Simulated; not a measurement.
# In2Te4K2, r2SCAN: a self-consistent calculation at fixed positions

Program: an electronic-structure code (development build), plane waves with its own PAW datasets. The cell is a known structure type with other elements put in, at an estimated volume, with no exact symmetry. It was generated, and needn't be a real material.

## Input

Lengths are in Å, energies in eV and positions fractional. Keys for the starting density, mixing and convergence are left out.

```yaml
crystal:
  lattice:
    - [-4.23798315, 4.26567119, 3.51814631]
    - [4.36254728, -4.21699639, 3.60563982]
    - [4.29797506, 4.2769883, -3.46202838]
  atoms:
    - { symbol: In, position: [0.776235, 0.261368, 0.501941] }
    - { symbol: In, position: [0.244068, 0.764414, 0.494265] }
    - { symbol: Te, position: [0.689516, 0.161155, 0.833869] }
    - { symbol: Te, position: [0.188745, 0.327022, 0.513307] }
    - { symbol: Te, position: [0.320547, 0.84891, 0.142191] }
    - { symbol: Te, position: [0.804768, 0.66711, 0.496295] }
    - { symbol: K, position: [0.262863, 0.293273, 0.008681] }
    - { symbol: K, position: [0.751655, 0.7548, 0.035263] }
kpoints:
  mp_grid: { grid: [3, 3, 3], shift: [0.5, 0.5, 0.5] }
magnetization:
  spin_polarized: false
scf:
  occupations: { method: fermi_dirac, width: 0.0155 }
  lower_state_search: "off"
hamiltonian:
  pseudopotentials: { kind: paw }
  xc: r2scan
basis:
  ecutwfc: 500
```

## Result

- Free energy: -42294.5773 eV per cell, -5286.8222 eV per atom (its zero depends on the PAW datasets)
- Energy extrapolated to zero smearing: -42294.5773 eV per cell
- Valence electrons: 108
- k-points at the start of the run: 14
- Spin: not polarised

Electrons near each atom are the smooth valence density's integral over a sphere (radii in Å: In 1.40, Te 1.40, K 1.40). The spheres may overlap, only waves up to 11 Å⁻¹ are summed, and the values aren't ionic charges.

| Atom | Electrons |
|---|---|
| In 1 | 11.51 |
| In 2 | 11.41 |
| Te 3 | 14.20 |
| Te 4 | 14.19 |
| Te 5 | 14.17 |
| Te 6 | 14.18 |
| K 7 | 7.84 |
| K 8 | 7.84 |

Long-wave Fourier components of the smooth valence density, as the integral over the cell of the density times exp(-iG·r), in electrons:

| h k l | d, Å | Re | Im |
|---|---|---|---|
| 0 0 1 | 6.122 | -19.3 | -0.31 |
| 1 -1 0 | 6.039 | -16.4 | 1.22 |
| 0 1 0 | 5.593 | 0.49 | -0.47 |
| 1 0 0 | 5.505 | 0.48 | 0.42 |
| 0 1 -1 | 5.434 | -1.87 | 1.74 |
| 1 0 -1 | 5.410 | -0.10 | -2.10 |
| 1 -1 -1 | 4.328 | 7.16 | 3.50 |
| 1 -1 1 | 4.271 | -1.85 | -0.68 |
| 1 1 -1 | 3.560 | 15.0 | 1.83 |
| 0 1 1 | 3.462 | 32.1 | 0.92 |
| 1 0 1 | 3.426 | -28.6 | -0.83 |
| 1 -2 0 | 3.414 | -39.2 | -0.90 |
| 1 -2 1 | 3.364 | 23.4 | -0.61 |
| 1 0 -2 | 3.357 | 28.4 | -3.58 |

This state isn't known to be the ground state.
